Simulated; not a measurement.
# S4Li2Nb2, PBE with spin-orbit coupling: a self-consistent calculation at fixed positions

Program: an electronic-structure code (development build), plane waves with its own PAW datasets. The cell is strained, with displaced atoms. It was generated, and needn't be a real material.

## Input

Lengths are in Å, energies in eV and positions fractional. Keys for the starting density, mixing and convergence are left out.

```yaml
crystal:
  lattice:
    - [1.593047, 2.859806, -0.014089]
    - [-1.701262, 2.922284, -0.013749]
    - [-0.001315, -0.062244, 12.899158]
  atoms:
    - { symbol: S, position: [0.325455, 0.353602, 0.126575] }
    - { symbol: S, position: [0.551158, 0.780623, 0.626001] }
    - { symbol: S, position: [0.379544, 0.335877, 0.38844] }
    - { symbol: S, position: [0.715249, 0.656049, 0.882793] }
    - { symbol: Li, position: [0.032781, 0.961552, 0.017786] }
    - { symbol: Li, position: [0.047442, 0.978827, 0.506642] }
    - { symbol: Nb, position: [0.97546, 0.988126, 0.271477], spin: 1, spin_axis: [-0.0001, -0.00483, 0.99999] }
    - { symbol: Nb, position: [0.98714, 0.005873, 0.74632], spin: 1, spin_axis: [-0.0001, -0.00483, 0.99999] }
kpoints:
  mp_grid: { grid: [6, 6, 2], shift: [0.0, 0.0, 0.5] }
magnetization:
  noncollinear: true
  spin_orbit: true
scf:
  occupations: { method: fermi_dirac }
hamiltonian:
  pseudopotentials: { kind: paw_fr }
  xc: pbe
basis:
  ecutwfc: 420
```

## Result

- Free energy: -13132.8921 eV per cell, -1641.6115 eV per atom (its zero depends on the PAW datasets)
- Energy extrapolated to zero smearing: -13132.8849 eV per cell
- Valence electrons: 56
- k-points at the start of the run: 72
- Spin: spinor wavefunctions, with every site's spin moment under 0.01 μB

Electrons near each atom are the smooth valence density's integral over a sphere (radii in Å: S 1.32, Li 1.40, Nb 1.40). The spheres may overlap, only waves up to 11 Å⁻¹ are summed, and the values aren't ionic charges.

| Atom | Electrons |
|---|---|
| S 1 | 5.41 |
| S 2 | 5.70 |
| S 3 | 5.68 |
| S 4 | 5.41 |
| Li 5 | 3.07 |
| Li 6 | 3.32 |
| Nb 7 | 11.44 |
| Nb 8 | 11.49 |

Long-wave Fourier components of the smooth valence density, as the integral over the cell of the density times exp(-iG·r), in electrons:

| h k l | d, Å | Re | Im |
|---|---|---|---|
| 0 0 1 | 12.899 | -2.11 | 0.06 |
| 0 0 2 | 6.449 | -15.4 | 1.54 |
| 0 0 3 | 4.300 | 3.73 | -1.38 |
| 0 0 4 | 3.225 | 5.45 | -2.53 |
| 0 1 0 | 2.908 | 12.9 | 1.35 |
| 1 1 0 | 2.889 | 11.9 | 2.21 |
| 0 1 -1 | 2.840 | 2.45 | -1.07 |
| 0 1 1 | 2.834 | -7.35 | 1.42 |
| 1 1 -1 | 2.825 | -8.47 | 0.89 |
| 1 0 0 | 2.816 | 10.3 | -0.14 |
| 1 1 1 | 2.814 | 5.01 | -0.71 |
| 1 0 -1 | 2.754 | 4.67 | 1.02 |
| 1 0 1 | 2.748 | -3.09 | 0.89 |
| 0 1 -2 | 2.656 | -8.76 | 0.92 |

This state isn't known to be the ground state.
